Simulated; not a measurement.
# LaBi2BrO4, BLYP: a self-consistent calculation at fixed positions

Program: an electronic-structure code (development build), plane waves with its own PAW datasets. The cell is a known structure type with other elements put in, then strained and with its atoms displaced. It was generated, and needn't be a real material.

## Input

Lengths are in Å, energies in eV and positions fractional. Keys for the starting density, mixing and convergence are left out.

```yaml
crystal:
  lattice:
    - [3.871682, 0.077703, -0.116763]
    - [0.077703, 4.059251, 0.070955]
    - [-0.269414, 0.163717, 9.281096]
  atoms:
    - { symbol: La, position: [0.998803, 0.038456, 0.980297] }
    - { symbol: Bi, position: [0.471405, 0.510363, 0.719764] }
    - { symbol: Bi, position: [0.544469, 0.5968, 0.306267] }
    - { symbol: Br, position: [0.005046, 0.060271, 0.470396] }
    - { symbol: O, position: [0.488209, 0.988918, 0.828314] }
    - { symbol: O, position: [0.929756, 0.563541, 0.832857] }
    - { symbol: O, position: [0.460521, 0.938782, 0.16325] }
    - { symbol: O, position: [0.962783, 0.453985, 0.158007] }
kpoints:
  mp_grid: { grid: [5, 5, 2], shift: [0.5, 0.5, 0.0] }
magnetization:
  spin_polarized: false
scf:
  occupations: { method: gaussian, width: 0.0413 }
  lower_state_search: "off"
hamiltonian:
  pseudopotentials: { kind: paw }
  xc: blyp
basis:
  ecutwfc: 420
```

## Result

- Free energy: -36195.0561 eV per cell, -4524.3820 eV per atom (its zero depends on the PAW datasets)
- Energy extrapolated to zero smearing: -36195.0561 eV per cell
- Valence electrons: 72
- k-points at the start of the run: 26
- Spin: not polarised

Electrons near each atom are the smooth valence density's integral over a sphere (radii in Å: La 1.40, Bi 1.40, Br 1.40, O 0.95). The spheres may overlap, only waves up to 11 Å⁻¹ are summed, and the values aren't ionic charges.

| Atom | Electrons |
|---|---|
| La 1 | 8.28 |
| Bi 2 | 12.81 |
| Bi 3 | 12.96 |
| Br 4 | 6.13 |
| O 5 | 5.72 |
| O 6 | 5.76 |
| O 7 | 5.77 |
| O 8 | 5.60 |

Long-wave Fourier components of the smooth valence density, as its integral over the cell times exp(-iG·r), in electrons:

| h k l | d, Å | Re | Im |
|---|---|---|---|
| 0 0 1 | 9.264 | 7.92 | 0.80 |
| 0 0 2 | 4.632 | -17.7 | 5.77 |
| 0 1 0 | 4.055 | -8.06 | 6.16 |
| 1 0 0 | 3.864 | -9.40 | 2.57 |
| 0 1 1 | 3.766 | 8.95 | -1.98 |
| 0 1 -1 | 3.665 | 3.39 | 0.98 |
| 1 0 -1 | 3.645 | 4.13 | 1.54 |
| 1 0 1 | 3.493 | 8.65 | -0.44 |
| 0 1 2 | 3.108 | 15.1 | -6.17 |
| 0 0 3 | 3.088 | -5.71 | -4.56 |
| 1 0 -2 | 3.059 | 24.1 | -0.72 |
| 0 1 -2 | 2.997 | 21.3 | -8.10 |
| 1 0 2 | 2.883 | 15.9 | -1.35 |
| 1 1 0 | 2.856 | 2.05 | -12.5 |

This state isn't known to be the ground state.
